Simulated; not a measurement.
# Dy2As4Cu2, PBE: a self-consistent calculation at fixed positions

Program: an electronic-structure code (development build), plane waves with its own PAW datasets. The cell matches entry 8100826 of the Crystallography Open Database, at 0.963 times its volume per atom.

## Input

Lengths are in Å, energies in eV and positions fractional. Keys for the starting density, mixing and convergence are left out.

```yaml
crystal:
  lattice:
    - [3.83580952, 0.0, 0.0]
    - [0.0, 3.83580952, 0.0]
    - [0.0, 0.0, 9.72482399]
  atoms:
    - { symbol: Dy, position: [0.25, 0.25, 0.23753] }
    - { symbol: Dy, position: [0.75, 0.75, 0.76247] }
    - { symbol: As, position: [0.75, 0.25, 0.0] }
    - { symbol: As, position: [0.25, 0.75, 0.0] }
    - { symbol: As, position: [0.75, 0.75, 0.33898] }
    - { symbol: As, position: [0.25, 0.25, 0.66102] }
    - { symbol: Cu, position: [0.75, 0.25, 0.5] }
    - { symbol: Cu, position: [0.25, 0.75, 0.5] }
kpoints:
  mp_grid: { grid: [5, 5, 2], shift: [0.0, 0.0, 0.0] }
magnetization:
  spin_polarized: true
scf:
  occupations: { method: gaussian, width: 0.0182 }
hamiltonian:
  pseudopotentials: { kind: paw }
  xc: pbe
basis:
  ecutwfc: 420
```

## Result

- Free energy: -53891.5844 eV per cell, -6736.4481 eV per atom (its zero depends on the PAW datasets)
- Energy extrapolated to zero smearing: -53891.5833 eV per cell
- Valence electrons: 138
- k-points at the start of the run: 26 (the crystal's symmetry wasn't imposed)
- Spin: collinear
- Total spin moment of the cell: about 0.0 μB

Electrons near each atom are the smooth valence density's integral over a sphere (radii in Å: Dy 1.40, As 1.40, Cu 1.40). The spheres may overlap, only waves up to 11 Å⁻¹ are summed, and the values aren't ionic charges. The spin moments are the program's own, from other spheres that don't overlap.

| Atom | Electrons | Spin moment, μB |
|---|---|---|
| Dy 1 | 17.92 | -4.72 |
| Dy 2 | 17.92 | 4.72 |
| As 3 | 14.11 | 0.00 |
| As 4 | 14.11 | 0.00 |
| As 5 | 14.37 | 0.00 |
| As 6 | 14.37 | 0.00 |
| Cu 7 | 18.82 | 0.00 |
| Cu 8 | 18.82 | 0.00 |

Long-wave Fourier components of the smooth valence density, as its integral over the cell times exp(-iG·r), in electrons:

| h k l | d, Å | Re | Im |
|---|---|---|---|
| 0 0 1 | 9.725 | -20.5 | 0.00 |
| 0 0 2 | 4.862 | 16.0 | 0.00 |
| 0 1 1 | 3.568 | -9.07 | 0.00 |
| 0 1 -1 | 3.568 | 9.07 | 0.00 |
| 1 0 1 | 3.568 | -9.08 | 0.00 |
| 1 0 -1 | 3.568 | 9.07 | 0.00 |
| 0 0 3 | 3.242 | 5.72 | 0.00 |
| 0 1 2 | 3.011 | -22.1 | 0.00 |
| 0 1 -2 | 3.011 | 22.1 | 0.00 |
| 1 0 2 | 3.011 | -22.1 | 0.00 |
| 1 0 -2 | 3.011 | 22.1 | 0.00 |
| 1 1 0 | 2.712 | 4.53 | 0.00 |
| 1 -1 0 | 2.712 | -4.53 | 0.00 |
| 1 1 1 | 2.613 | -1.04 | 0.00 |

This state isn't known to be the ground state. An open f shell has many self-consistent states, and a run often ends in a higher one.
